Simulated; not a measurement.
# Pd3O7SmBa2, PBE: a self-consistent calculation at fixed positions

Program: an electronic-structure code (development build), plane waves with its own PAW datasets. The cell is a known structure type with other elements put in, then strained and with its atoms displaced. It was generated, and needn't be a real material.

## Input

Lengths are in Å, energies in eV and positions fractional. Keys for the starting density, mixing and convergence are left out.

```yaml
crystal:
  lattice:
    - [3.75419, -0.003415, 0.004114]
    - [-0.003465, 3.811195, -0.002398]
    - [0.012539, -0.007205, 11.449371]
  atoms:
    - { symbol: Pd, position: [0.009031, 0.021882, 0.997766] }
    - { symbol: O, position: [0.941452, 0.506572, 0.997688] }
    - { symbol: Sm, position: [0.464951, 0.526065, 0.492847] }
    - { symbol: O, position: [0.474264, 0.023289, 0.360361] }
    - { symbol: O, position: [0.52307, 0.030435, 0.638331] }
    - { symbol: O, position: [0.992041, 0.480116, 0.36118] }
    - { symbol: O, position: [0.981127, 0.513004, 0.63114] }
    - { symbol: Pd, position: [0.944587, 0.998203, 0.344359] }
    - { symbol: Pd, position: [0.000509, 0.99777, 0.657646] }
    - { symbol: O, position: [0.021148, 0.996299, 0.168215] }
    - { symbol: O, position: [0.982196, 0.987387, 0.833437] }
    - { symbol: Ba, position: [0.500859, 0.505339, 0.172997] }
    - { symbol: Ba, position: [0.472472, 0.507535, 0.815011] }
kpoints:
  mp_grid: { grid: [5, 5, 2], shift: [0.0, 0.0, 0.5] }
magnetization:
  spin_polarized: false
scf:
  occupations: { method: fermi_dirac }
  lower_state_search: "off"
hamiltonian:
  pseudopotentials: { kind: paw }
  xc: pbe
basis:
  ecutwfc: 420
```

## Result

- Free energy: -45029.7548 eV per cell, -3463.8273 eV per atom (its zero depends on the PAW datasets)
- Energy extrapolated to zero smearing: -45029.3801 eV per cell
- Valence electrons: 132
- k-points at the start of the run: 25
- Spin: not polarised

Electrons near each atom are the smooth valence density's integral over a sphere (radii in Å: Pd 1.40, O 0.95, Sm 1.40, Ba 1.40). The spheres may overlap, only waves up to 11 Å⁻¹ are summed, and the values aren't ionic charges.

| Atom | Electrons |
|---|---|
| Pd 1 | 18.14 |
| O 2 | 5.76 |
| Sm 3 | 13.80 |
| O 4 | 5.86 |
| O 5 | 5.83 |
| O 6 | 5.81 |
| O 7 | 5.79 |
| Pd 8 | 18.51 |
| Pd 9 | 18.44 |
| O 10 | 5.74 |
| O 11 | 5.78 |
| Ba 12 | 7.51 |
| Ba 13 | 7.52 |

Long-wave Fourier components of the smooth valence density, as its integral over the cell times exp(-iG·r), in electrons:

| h k l | d, Å | Re | Im |
|---|---|---|---|
| 0 0 1 | 11.449 | -12.7 | -0.18 |
| 0 0 2 | 5.725 | 4.14 | 1.20 |
| 0 0 3 | 3.816 | 31.5 | -1.38 |
| 0 1 0 | 3.811 | 24.8 | -0.54 |
| 1 0 0 | 3.754 | 34.0 | 3.07 |
| 0 1 -1 | 3.618 | 5.56 | -2.39 |
| 0 1 1 | 3.615 | 3.90 | -1.30 |
| 1 0 1 | 3.570 | 16.0 | 1.09 |
| 1 0 -1 | 3.565 | 12.2 | -1.21 |
| 0 1 -2 | 3.174 | -11.7 | -0.19 |
| 0 1 2 | 3.171 | -10.9 | -0.18 |
| 1 0 2 | 3.143 | -3.56 | -2.49 |
| 1 0 -2 | 3.136 | 1.34 | -1.63 |
| 0 0 4 | 2.862 | -13.9 | 1.74 |

This state isn't known to be the ground state.
